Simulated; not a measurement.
# IrLiGa2, r2SCAN with spin-orbit coupling: a self-consistent calculation at fixed positions

Program: an electronic-structure code (development build), plane waves with its own PAW datasets. The cell is strained, with displaced atoms. It was generated, and needn't be a real material.

## Input

Lengths are in Å, energies in eV and positions fractional. Keys for the starting density, mixing and convergence are left out.

```yaml
crystal:
  lattice:
    - [-0.082635, 3.014371, 2.979026]
    - [2.883851, -0.098979, 2.99537]
    - [2.805775, 2.952639, -0.020903]
  atoms:
    - { symbol: Ir, position: [0.028411, 0.011277, 0.96132], spin: 1, spin_axis: [0.68884, 0.7249, -0.00513] }
    - { symbol: Li, position: [0.502267, 0.468162, 0.514442] }
    - { symbol: Ga, position: [0.236559, 0.264677, 0.214228] }
    - { symbol: Ga, position: [0.775315, 0.761297, 0.730209] }
kpoints:
  mp_grid: { grid: [5, 5, 5], shift: [0.5, 0.5, 0.0] }
magnetization:
  noncollinear: true
  spin_orbit: true
scf:
  occupations: { method: fermi_dirac }
hamiltonian:
  pseudopotentials: { kind: paw_fr }
  xc: r2scan
basis:
  ecutwfc: 500
```

## Result

- Free energy: -19706.4621 eV per cell, -4926.6155 eV per atom (its zero depends on the PAW datasets)
- Energy extrapolated to zero smearing: -19706.4457 eV per cell
- Valence electrons: 46
- k-points at the start of the run: 125
- Spin: spinor wavefunctions, with every site's spin moment under 0.01 μB

Electrons near each atom are the smooth valence density's integral over a sphere (radii in Å: Ir 1.40, Li 1.40, Ga 1.40). The spheres may overlap, only waves up to 11 Å⁻¹ are summed, and the values aren't ionic charges.

| Atom | Electrons |
|---|---|
| Ir 1 | 16.36 |
| Li 2 | 3.29 |
| Ga 3 | 12.43 |
| Ga 4 | 12.38 |

Long-wave Fourier components of the smooth valence density, as its integral over the cell times exp(-iG·r), in electrons:

| h k l | d, Å | Re | Im |
|---|---|---|---|
| 0 1 0 | 3.503 | 9.23 | -1.22 |
| 1 0 0 | 3.479 | 11.6 | -2.11 |
| 0 0 1 | 3.382 | 9.79 | 3.07 |
| 1 1 1 | 3.351 | 6.01 | -0.45 |
| 1 0 1 | 3.029 | -5.85 | -2.03 |
| 1 1 0 | 2.998 | -6.40 | 0.03 |
| 0 1 1 | 2.883 | -6.40 | 0.20 |
| 1 -1 0 | 2.147 | 22.3 | -0.36 |
| 0 1 -1 | 2.144 | 21.6 | -5.22 |
| 2 1 1 | 2.118 | 21.5 | -0.76 |
| 1 0 -1 | 2.080 | 20.9 | -5.34 |
| 1 2 1 | 2.076 | 21.5 | -0.39 |
| 1 1 2 | 2.034 | 20.4 | 4.48 |
| 1 -1 1 | 1.851 | 5.74 | 1.58 |

This state isn't known to be the ground state.
